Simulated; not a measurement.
# P12Sn4, PBE: a self-consistent calculation at fixed positions

Program: an electronic-structure code (development build), plane waves with its own PAW datasets. The cell is a slab in vacuum. It was generated, and needn't be a real material.

## Input

Lengths are in Å, energies in eV and positions fractional. Keys for the starting density, mixing and convergence are left out.

```yaml
crystal:
  lattice:
    - [5.523349, 0.0, 0.0]
    - [1.103586, 8.47734, 0.0]
    - [0.0, 0.0, 22.88000472]
  atoms:
    - { symbol: P, position: [0.267825, 0.183637, 0.46096871] }
    - { symbol: P, position: [0.277841, 0.678567, 0.62840804] }
    - { symbol: P, position: [0.800944, 0.411126, 0.38537018] }
    - { symbol: P, position: [0.813489, 0.907529, 0.55257746] }
    - { symbol: P, position: [0.798358, 0.913093, 0.37150342] }
    - { symbol: P, position: [0.81797, 0.402551, 0.53626736] }
    - { symbol: P, position: [0.762204, 0.584104, 0.46168629] }
    - { symbol: P, position: [0.767803, 0.083154, 0.62822597] }
    - { symbol: P, position: [0.206181, 0.355083, 0.38380579] }
    - { symbol: P, position: [0.225024, 0.857797, 0.55103806] }
    - { symbol: P, position: [0.202743, 0.853607, 0.37330486] }
    - { symbol: P, position: [0.214067, 0.354925, 0.53698851] }
    - { symbol: Sn, position: [0.280655, 0.638733, 0.45979488] }
    - { symbol: Sn, position: [0.282847, 0.141627, 0.62849658] }
    - { symbol: Sn, position: [0.750532, 0.12631, 0.46122504] }
    - { symbol: Sn, position: [0.757477, 0.625912, 0.62816385] }
kpoints:
  mp_grid: { grid: [4, 2, 1], shift: [0.5, 0.5, 0.0] }
magnetization:
  spin_polarized: false
scf:
  occupations: { method: fermi_dirac }
  lower_state_search: "off"
hamiltonian:
  pseudopotentials: { kind: paw }
  xc: pbe
efield:
  axis: 3
  dipole_correction: true
  amplitude: 0.169
basis:
  ecutwfc: 420
```

## Result

- Free energy: -33160.0917 eV per cell, -2072.5057 eV per atom (its zero depends on the PAW datasets)
- Energy extrapolated to zero smearing: -33159.9200 eV per cell
- Valence electrons: 116
- k-points at the start of the run: 4
- Spin: not polarised

Electrons near each atom are the smooth valence density's integral over a sphere (radii in Å: P 1.39, Sn 1.40). The spheres may overlap, only waves up to 11 Å⁻¹ are summed, and the values aren't ionic charges.

| Atom | Electrons |
|---|---|
| P 1 | 4.53 |
| P 2 | 4.27 |
| P 3 | 4.42 |
| P 4 | 4.48 |
| P 5 | 4.20 |
| P 6 | 4.56 |
| P 7 | 4.51 |
| P 8 | 4.30 |
| P 9 | 4.41 |
| P 10 | 4.44 |
| P 11 | 4.22 |
| P 12 | 4.60 |
| Sn 13 | 12.12 |
| Sn 14 | 12.05 |
| Sn 15 | 12.11 |
| Sn 16 | 12.05 |

Long-wave Fourier components of the smooth valence density, as its integral over the cell times exp(-iG·r), in electrons:

| h k l | d, Å | Re | Im |
|---|---|---|---|
| 0 0 1 | 22.880 | -95.3 | 9.58 |
| 0 0 2 | 11.440 | 46.7 | -10.1 |
| 0 1 0 | 8.477 | -0.12 | -0.34 |
| 0 1 1 | 7.949 | -0.15 | 2.42 |
| 0 1 -1 | 7.949 | 2.00 | -0.30 |
| 0 0 3 | 7.627 | 0.27 | -0.56 |
| 0 1 2 | 6.811 | -0.55 | -5.05 |
| 0 1 -2 | 6.811 | -4.54 | -0.01 |
| 0 0 4 | 5.720 | -22.0 | 16.3 |
| 0 1 3 | 5.670 | 0.89 | 6.53 |
| 0 1 -3 | 5.670 | 5.85 | 0.21 |
| 1 0 0 | 5.477 | 4.28 | -0.06 |
| 1 0 1 | 5.327 | -3.68 | -2.57 |
| 1 0 -1 | 5.327 | -3.38 | 2.69 |

This state isn't known to be the ground state.
